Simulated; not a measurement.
# Pr2Dy4, a composed functional: a self-consistent calculation at fixed positions

Program: an electronic-structure code (development build), plane waves with its own PAW datasets. The cell is a known structure type with other elements put in, at an estimated volume. It was generated, and needn't be a real material.

## Input

Lengths are in Å, energies in eV and positions fractional. Keys for the starting density, mixing and convergence are left out.

```yaml
crystal:
  lattice:
    - [5.507208, 0.0, 0.0]
    - [-2.753604, 4.769387, 0.0]
    - [0.0, 0.0, 6.873582]
  atoms:
    - { symbol: Pr, position: [0.3333, 0.6667, 0.25] }
    - { symbol: Pr, position: [0.6666, 0.3333, 0.75] }
    - { symbol: Dy, position: [0.3333, 0.6667, 0.75] }
    - { symbol: Dy, position: [0.6666, 0.3333, 0.25] }
    - { symbol: Dy, position: [0.0, 0.0, 0.0] }
    - { symbol: Dy, position: [0.0, 0.0, 0.5] }
kpoints:
  mp_grid: { grid: [4, 4, 3], shift: [0.0, 0.0, 0.0] }
magnetization:
  spin_polarized: false
scf:
  occupations: { method: fermi_dirac }
  lower_state_search: "off"
hamiltonian:
  pseudopotentials: { kind: paw }
  xc: { exchange: b88, correlation: none }
basis:
  ecutwfc: 420
```

## Result

- Free energy: -55853.5198 eV per cell, -9308.9200 eV per atom (its zero depends on the PAW datasets)
- Energy extrapolated to zero smearing: -55851.9812 eV per cell
- Valence electrons: 106
- k-points at the start of the run: 14
- Spin: not polarised

Electrons near each atom are the smooth valence density's integral over a sphere (radii in Å: Pr 1.40, Dy 1.40). The spheres may overlap, only waves up to 11 Å⁻¹ are summed, and the values aren't ionic charges.

| Atom | Electrons |
|---|---|
| Pr 1 | 10.57 |
| Pr 2 | 10.57 |
| Dy 3 | 18.02 |
| Dy 4 | 18.02 |
| Dy 5 | 17.95 |
| Dy 6 | 17.95 |

Long-wave Fourier components of the smooth valence density, as its integral over the cell times exp(-iG·r), in electrons:

| h k l | d, Å | Re | Im |
|---|---|---|---|
| 0 1 0 | 4.769 | 7.21 | 0.00 |
| 1 0 0 | 4.769 | 7.19 | -0.01 |
| 1 -1 0 | 4.769 | 7.19 | -0.01 |
| 0 1 1 | 3.918 | -12.5 | 0.00 |
| 0 1 -1 | 3.918 | 12.5 | 0.00 |
| 1 0 1 | 3.918 | 12.5 | 0.00 |
| 1 0 -1 | 3.918 | -12.5 | 0.00 |
| 1 -1 1 | 3.918 | -12.5 | 0.00 |
| 1 -1 -1 | 3.918 | 12.5 | 0.00 |
| 0 0 2 | 3.437 | -13.4 | 0.00 |
| 0 1 2 | 2.788 | 40.9 | 0.00 |
| 0 1 -2 | 2.788 | 40.9 | 0.00 |
| 1 0 2 | 2.788 | 40.9 | 0.01 |
| 1 0 -2 | 2.788 | 40.9 | 0.01 |

A later search on this cell and these settings reached a state 1.4 meV per atom lower, so the state above isn't the ground state.
